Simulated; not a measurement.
# Mg2Ba2Si2, r2SCAN: a self-consistent calculation at fixed positions

Program: an electronic-structure code (development build), plane waves with its own PAW datasets. The cell matches entry 9008329 of the Crystallography Open Database, at 1.020 times its volume per atom.

## Input

Lengths are in Å, energies in eV and positions fractional. Keys for the starting density, mixing and convergence are left out.

```yaml
crystal:
  lattice:
    - [4.639945, 0.0, 0.0]
    - [0.0, 4.639945, 0.0]
    - [0.0, 0.0, 7.921121]
  atoms:
    - { symbol: Mg, position: [0.0, 0.0, 0.0] }
    - { symbol: Mg, position: [0.5, 0.5, 0.0] }
    - { symbol: Ba, position: [0.5, 0.0, 0.661] }
    - { symbol: Ba, position: [0.0, 0.5, 0.339] }
    - { symbol: Si, position: [0.5, 0.0, 0.206] }
    - { symbol: Si, position: [0.0, 0.5, 0.794] }
kpoints:
  mp_grid: { grid: [4, 4, 3], shift: [0.5, 0.5, 0.0] }
magnetization:
  spin_polarized: false
scf:
  occupations: { method: fermi_dirac }
  lower_state_search: "off"
hamiltonian:
  pseudopotentials: { kind: paw }
  xc: r2scan
basis:
  ecutwfc: 500
```

## Result

- Free energy: -17062.7570 eV per cell, -2843.7928 eV per atom (its zero depends on the PAW datasets)
- Energy extrapolated to zero smearing: -17062.7521 eV per cell
- Valence electrons: 48
- k-points at the start of the run: 6
- Spin: not polarised

Electrons near each atom are the smooth valence density's integral over a sphere (radii in Å: Mg 1.40, Ba 1.40, Si 1.40). The spheres may overlap, only waves up to 11 Å⁻¹ are summed, and the values aren't ionic charges.

| Atom | Electrons |
|---|---|
| Mg 1 | 8.92 |
| Mg 2 | 8.92 |
| Ba 3 | 7.37 |
| Ba 4 | 7.37 |
| Si 5 | 3.17 |
| Si 6 | 3.17 |

Long-wave Fourier components of the smooth valence density, as its integral over the cell times exp(-iG·r), in electrons:

| h k l | d, Å | Re | Im |
|---|---|---|---|
| 0 0 1 | 7.921 | 11.8 | 0.00 |
| 0 1 1 | 4.004 | 0.00 | 4.67 |
| 0 1 -1 | 4.004 | 0.00 | -4.67 |
| 1 0 1 | 4.004 | 0.00 | -4.67 |
| 1 0 -1 | 4.004 | 0.00 | 4.67 |
| 0 0 2 | 3.961 | 7.55 | 0.00 |
| 1 1 0 | 3.281 | 3.95 | 0.00 |
| 1 -1 0 | 3.281 | 3.95 | 0.00 |
| 1 1 1 | 3.031 | 17.4 | 0.00 |
| 1 1 -1 | 3.031 | 17.4 | 0.00 |
| 1 -1 1 | 3.031 | 17.4 | 0.00 |
| 1 -1 -1 | 3.031 | 17.4 | 0.00 |
| 0 1 2 | 3.012 | 0.00 | -7.32 |
| 0 1 -2 | 3.012 | 0.00 | 7.32 |

This state isn't known to be the ground state.
